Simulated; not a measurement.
# Sn4F8, RPBE: a self-consistent calculation at fixed positions

Program: an electronic-structure code (development build), plane waves with its own PAW datasets. The cell is a known structure type with other elements put in, at an estimated volume. It was generated, and needn't be a real material.

## Input

Lengths are in Å, energies in eV and positions fractional. Keys for the starting density, mixing and convergence are left out.

```yaml
crystal:
  lattice:
    - [5.021908, 0.0, 0.0]
    - [0.0, 5.532466, 0.0]
    - [0.0, 0.0, 8.915443]
  atoms:
    - { symbol: Sn, position: [0.234, 0.0083, 0.1311] }
    - { symbol: Sn, position: [0.266, 0.9917, 0.6311] }
    - { symbol: Sn, position: [0.734, 0.4917, 0.8689] }
    - { symbol: Sn, position: [0.766, 0.5083, 0.3689] }
    - { symbol: F, position: [0.971, 0.083, 0.982] }
    - { symbol: F, position: [0.529, 0.917, 0.482] }
    - { symbol: F, position: [0.471, 0.417, 0.018] }
    - { symbol: F, position: [0.029, 0.583, 0.518] }
    - { symbol: F, position: [0.067, 0.246, 0.279] }
    - { symbol: F, position: [0.433, 0.754, 0.779] }
    - { symbol: F, position: [0.567, 0.254, 0.721] }
    - { symbol: F, position: [0.933, 0.746, 0.221] }
kpoints:
  mp_grid: { grid: [4, 3, 2], shift: [0.0, 0.5, 0.0] }
magnetization:
  spin_polarized: false
scf:
  occupations: { method: fermi_dirac }
  lower_state_search: "off"
hamiltonian:
  pseudopotentials: { kind: paw }
  xc: rpbe
basis:
  ecutwfc: 420
```

## Result

- Free energy: -30619.0653 eV per cell, -2551.5888 eV per atom (its zero depends on the PAW datasets)
- Energy extrapolated to zero smearing: -30619.0653 eV per cell
- Valence electrons: 112
- k-points at the start of the run: 12
- Spin: not polarised

Electrons near each atom are the smooth valence density's integral over a sphere (radii in Å: Sn 1.40, F 0.96). The spheres may overlap, only waves up to 11 Å⁻¹ are summed, and the values aren't ionic charges.

| Atom | Electrons |
|---|---|
| Sn 1 | 12.34 |
| Sn 2 | 12.34 |
| Sn 3 | 12.34 |
| Sn 4 | 12.34 |
| F 5 | 6.75 |
| F 6 | 6.75 |
| F 7 | 6.75 |
| F 8 | 6.75 |
| F 9 | 6.74 |
| F 10 | 6.74 |
| F 11 | 6.74 |
| F 12 | 6.74 |

Long-wave Fourier components of the smooth valence density, as its integral over the cell times exp(-iG·r), in electrons:

| h k l | d, Å | Re | Im |
|---|---|---|---|
| 0 1 1 | 4.701 | 0.00 | -9.43 |
| 0 1 -1 | 4.701 | 0.00 | -9.43 |
| 0 0 2 | 4.458 | -2.16 | 0.00 |
| 1 0 1 | 4.375 | 0.00 | -22.4 |
| 1 0 -1 | 4.375 | 0.00 | 22.4 |
| 1 1 0 | 3.719 | 0.00 | -33.8 |
| 1 -1 0 | 3.719 | 0.00 | -33.8 |
| 0 1 2 | 3.471 | 0.00 | -31.3 |
| 0 1 -2 | 3.471 | 0.00 | 31.3 |
| 1 1 1 | 3.432 | 21.8 | 10.8 |
| 1 1 -1 | 3.432 | 21.8 | -10.8 |
| 1 -1 1 | 3.432 | 21.8 | -10.8 |
| 1 -1 -1 | 3.432 | 21.8 | 10.8 |
| 1 0 2 | 3.334 | -32.4 | 0.00 |

This state isn't known to be the ground state.
